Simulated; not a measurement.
# Ga2Se2, r2SCAN: a self-consistent calculation at fixed positions

Program: an electronic-structure code (development build), plane waves with its own PAW datasets. The cell is a known structure type with other elements put in, at an estimated volume. It was generated, and needn't be a real material.

## Input

Lengths are in Å, energies in eV and positions fractional. Keys for the starting density, mixing and convergence are left out.

```yaml
crystal:
  lattice:
    - [1.917746, 3.321633, 0.0]
    - [-1.917746, 3.321633, 0.0]
    - [0.0, 0.0, 6.230866]
  atoms:
    - { symbol: Ga, position: [0.33333, 0.33334, 0.0] }
    - { symbol: Ga, position: [0.66666, 0.66667, 0.5] }
    - { symbol: Se, position: [0.33333, 0.33334, 0.385] }
    - { symbol: Se, position: [0.66666, 0.66667, 0.885] }
kpoints:
  mp_grid: { grid: [5, 5, 3], shift: [0.0, 0.0, 0.5] }
magnetization:
  spin_polarized: false
scf:
  occupations: { method: cold, width: 0.0801 }
  lower_state_search: "off"
hamiltonian:
  pseudopotentials: { kind: paw }
  xc: r2scan
basis:
  ecutwfc: 500
```

## Result

- Free energy: -18535.8516 eV per cell, -4633.9629 eV per atom (its zero depends on the PAW datasets)
- Energy extrapolated to zero smearing: -18535.8500 eV per cell
- Valence electrons: 58
- k-points at the start of the run: 10
- Spin: not polarised

Electrons near each atom are the smooth valence density's integral over a sphere (radii in Å: Ga 1.40, Se 1.40). The spheres may overlap, only waves up to 11 Å⁻¹ are summed, and the values aren't ionic charges.

| Atom | Electrons |
|---|---|
| Ga 1 | 12.49 |
| Ga 2 | 12.49 |
| Se 3 | 15.39 |
| Se 4 | 15.39 |

Long-wave Fourier components of the smooth valence density, as the integral over the cell of the density times exp(-iG·r), in electrons:

| h k l | d, Å | Re | Im |
|---|---|---|---|
| 0 1 0 | 3.322 | -21.1 | 0.00 |
| 1 0 0 | 3.322 | -21.1 | 0.00 |
| 1 1 0 | 3.322 | -21.1 | 0.00 |
| 0 0 2 | 3.115 | 21.3 | 22.2 |
| 0 1 1 | 2.931 | -12.3 | -1.58 |
| 0 1 -1 | 2.931 | 12.3 | -1.58 |
| 1 0 1 | 2.931 | -12.3 | -1.58 |
| 1 0 -1 | 2.931 | 12.3 | -1.58 |
| 1 1 1 | 2.931 | 12.3 | 1.58 |
| 1 1 -1 | 2.931 | -12.3 | 1.58 |
| 0 1 2 | 2.272 | -8.78 | -8.73 |
| 0 1 -2 | 2.272 | -8.78 | 8.73 |
| 1 0 2 | 2.272 | -8.78 | -8.73 |
| 1 0 -2 | 2.272 | -8.78 | 8.73 |

This state isn't known to be the ground state.
